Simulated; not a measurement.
# SmAg, PBE: a self-consistent calculation at fixed positions

Program: an electronic-structure code (development build), plane waves with its own PAW datasets. The cell is a known structure type with other elements put in, then strained and with its atoms displaced. It was generated, and needn't be a real material.

## Input

Lengths are in Å, energies in eV and positions fractional. Keys for the starting density, mixing and convergence are left out.

```yaml
crystal:
  lattice:
    - [3.805867, -0.05734, 0.037672]
    - [-0.05734, 3.738662, -0.000701]
    - [0.037818, -0.000704, 3.70369]
  atoms:
    - { symbol: Sm, position: [0.417312, 0.478006, 0.478752] }
    - { symbol: Ag, position: [0.01338, 0.018003, 0.036461] }
kpoints:
  mp_grid: { grid: [5, 5, 5], shift: [0.5, 0.5, 0.0] }
magnetization:
  spin_polarized: false
scf:
  occupations: { method: fermi_dirac }
  lower_state_search: "off"
hamiltonian:
  pseudopotentials: { kind: paw }
  xc: pbe
basis:
  ecutwfc: 420
```

## Result

- Free energy: -15830.8793 eV per cell, -7915.4396 eV per atom (its zero depends on the PAW datasets)
- Energy extrapolated to zero smearing: -15830.4629 eV per cell
- Valence electrons: 35
- k-points at the start of the run: 63
- Spin: not polarised

Electrons near each atom are the smooth valence density's integral over a sphere (radii in Å: Sm 1.40, Ag 1.40). The spheres may overlap, only waves up to 11 Å⁻¹ are summed, and the values aren't ionic charges.

| Atom | Electrons |
|---|---|
| Sm 1 | 13.70 |
| Ag 2 | 18.11 |

Long-wave Fourier components of the smooth valence density, as its integral over the cell times exp(-iG·r), in electrons:

| h k l | d, Å | Re | Im |
|---|---|---|---|
| 1 0 0 | 3.804 | 5.43 | -6.49 |
| 0 1 0 | 3.737 | 4.11 | -3.08 |
| 0 0 1 | 3.703 | 3.81 | -4.66 |
| 1 -1 0 | 2.707 | 18.9 | 3.24 |
| 1 0 1 | 2.680 | 17.1 | 1.13 |
| 0 1 1 | 2.631 | 17.9 | -1.78 |
| 0 1 -1 | 2.630 | 18.8 | 1.34 |
| 1 0 -1 | 2.627 | 18.2 | 4.47 |
| 1 1 0 | 2.626 | 17.0 | 2.38 |
| 1 -1 1 | 2.201 | 3.86 | -4.86 |
| 1 -1 -1 | 2.171 | 3.12 | 0.89 |
| 1 1 1 | 2.156 | 4.13 | -7.98 |
| 1 1 -1 | 2.128 | 3.97 | -2.61 |
| 2 0 0 | 1.902 | 9.98 | 2.69 |

This state isn't known to be the ground state.
